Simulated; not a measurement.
# O2Cs2Cu2, a composed functional: a self-consistent calculation at fixed positions

Program: an electronic-structure code (development build), plane waves with its own PAW datasets. The cell matches entry 1536681 of the Crystallography Open Database, at 0.980 times its volume per atom.

## Input

Lengths are in Å, energies in eV and positions fractional. Keys for the starting density, mixing and convergence are left out.

```yaml
crystal:
  lattice:
    - [-5.05131009, 0.0, 0.0]
    - [0.0, -5.084085, 2.92938244]
    - [0.0, 5.084085, 2.92938244]
  atoms:
    - { symbol: O, position: [0.75, 0.1337, 0.8679] }
    - { symbol: O, position: [0.25, 0.8679, 0.1337] }
    - { symbol: Cs, position: [0.75, 0.6725, 0.3275] }
    - { symbol: Cs, position: [0.25, 0.3275, 0.6725] }
    - { symbol: Cu, position: [0.0, 0.0062, 0.0062] }
    - { symbol: Cu, position: [0.5, 0.0062, 0.0062] }
kpoints:
  mp_grid: { grid: [1, 1, 1], shift: [0, 0, 0] }
magnetization:
  spin_polarized: false
scf:
  occupations: { method: gaussian, width: 0.0352 }
hamiltonian:
  pseudopotentials: { kind: paw }
  xc:
    exchange: pbe
    correlation: pbe
    exx: { coeff: 0.308, omega: 0.255 }
basis:
  ecutwfc: 420
```

## Result

The hybrid ran on the mesh above. Its free energy and density were then corrected to a 4×4×4 mesh, by adding the change that a PBE run showed between the two meshes.

- Free energy: -25736.7755 eV per cell, -4289.4626 eV per atom (its zero depends on the PAW datasets)
- Valence electrons: 68
- k-points at the start of the run: 1
- Spin: not polarised

Electrons near each atom are the smooth valence density's integral over a sphere (radii in Å: O 0.95, Cs 1.40, Cu 1.40). The spheres may overlap, only waves up to 11 Å⁻¹ are summed, and the values aren't ionic charges.

| Atom | Electrons |
|---|---|
| O 1 | 5.68 |
| O 2 | 5.68 |
| Cs 3 | 6.68 |
| Cs 4 | 6.68 |
| Cu 5 | 19.12 |
| Cu 6 | 19.12 |

Long-wave Fourier components of the smooth valence density, as the integral over the cell of the density times exp(-iG·r), in electrons:

| h k l | d, Å | Re | Im |
|---|---|---|---|
| 0 1 -1 | 5.084 | 26.4 | 0.00 |
| 0 0 1 | 5.076 | 36.4 | -1.38 |
| 0 1 0 | 5.076 | 36.4 | -1.38 |
| 1 1 -1 | 3.583 | 16.9 | 0.00 |
| 1 -1 1 | 3.583 | -16.9 | 0.00 |
| 1 0 1 | 3.581 | -0.28 | 0.03 |
| 1 0 -1 | 3.581 | 0.28 | 0.03 |
| 1 1 0 | 3.581 | 0.28 | -0.03 |
| 1 -1 0 | 3.581 | -0.28 | -0.03 |
| 0 1 -2 | 2.934 | 27.3 | 1.09 |
| 0 2 -1 | 2.934 | 27.3 | -1.09 |
| 0 1 1 | 2.929 | 43.3 | -2.34 |
| 0 2 -2 | 2.542 | 17.6 | 0.00 |
| 0 0 2 | 2.538 | 23.7 | -2.08 |

This state isn't known to be the ground state.
